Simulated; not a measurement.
# Mo2I4As6, r2SCAN: a self-consistent calculation at fixed positions

Program: an electronic-structure code (development build), plane waves with its own PAW datasets. The cell is a known structure type with other elements put in, at an estimated volume. It was generated, and needn't be a real material.

## Input

Lengths are in Å, energies in eV and positions fractional. Keys for the starting density, mixing and convergence are left out.

```yaml
crystal:
  lattice:
    - [4.182198, 0.0, 0.0]
    - [0.0, 10.983819, 0.0]
    - [0.0, 0.0, 6.580519]
  atoms:
    - { symbol: Mo, position: [0.0, 0.60503, 0.0003] }
    - { symbol: Mo, position: [0.0, 0.39497, 0.5003] }
    - { symbol: I, position: [0.5, 0.03196, 0.0] }
    - { symbol: I, position: [0.5, 0.96804, 0.5] }
    - { symbol: I, position: [0.0, 0.28522, 0.003] }
    - { symbol: I, position: [0.0, 0.71478, 0.503] }
    - { symbol: As, position: [0.5, 0.2218, 0.6822] }
    - { symbol: As, position: [0.5, 0.7782, 0.1822] }
    - { symbol: As, position: [0.5, 0.4328, 0.1676] }
    - { symbol: As, position: [0.5, 0.5672, 0.6676] }
    - { symbol: As, position: [0.0, 0.131, 0.3482] }
    - { symbol: As, position: [0.0, 0.869, 0.8482] }
kpoints:
  mp_grid: { grid: [4, 2, 3], shift: [0.0, 0.0, 0.5] }
magnetization:
  spin_polarized: false
scf:
  occupations: { method: fermi_dirac, width: 0.0138 }
  lower_state_search: "off"
hamiltonian:
  pseudopotentials: { kind: paw }
  xc: r2scan
basis:
  ecutwfc: 500
```

## Result

- Free energy: -69221.3384 eV per cell, -5768.4449 eV per atom (its zero depends on the PAW datasets)
- Energy extrapolated to zero smearing: -69221.3327 eV per cell
- Valence electrons: 186
- k-points at the start of the run: 12
- Spin: not polarised

Electrons near each atom are the smooth valence density's integral over a sphere (radii in Å: Mo 1.40, I 1.40, As 1.40). The spheres may overlap, only waves up to 11 Å⁻¹ are summed, and the values aren't ionic charges.

| Atom | Electrons |
|---|---|
| Mo 1 | 12.08 |
| Mo 2 | 12.08 |
| I 3 | 15.08 |
| I 4 | 15.08 |
| I 5 | 15.06 |
| I 6 | 15.06 |
| As 7 | 13.73 |
| As 8 | 13.73 |
| As 9 | 13.83 |
| As 10 | 13.83 |
| As 11 | 13.75 |
| As 12 | 13.75 |

Long-wave Fourier components of the smooth valence density, as its integral over the cell times exp(-iG·r), in electrons:

| h k l | d, Å | Re | Im |
|---|---|---|---|
| 0 1 0 | 10.984 | 2.02 | 0.00 |
| 0 1 1 | 5.645 | -2.03 | -2.93 |
| 0 1 -1 | 5.645 | 2.03 | -2.93 |
| 0 2 0 | 5.492 | -2.87 | 0.00 |
| 0 2 1 | 4.216 | 3.83 | 7.47 |
| 0 2 -1 | 4.216 | -3.83 | 7.47 |
| 1 0 0 | 4.182 | -4.09 | 0.00 |
| 1 1 0 | 3.909 | -11.5 | 0.00 |
| 1 -1 0 | 3.909 | -11.5 | 0.00 |
| 0 3 0 | 3.661 | 5.30 | 0.00 |
| 1 1 1 | 3.360 | -24.7 | -1.95 |
| 1 1 -1 | 3.360 | 24.7 | -1.95 |
| 1 -1 1 | 3.360 | 24.7 | 1.95 |
| 1 -1 -1 | 3.360 | -24.7 | 1.95 |

This state isn't known to be the ground state.
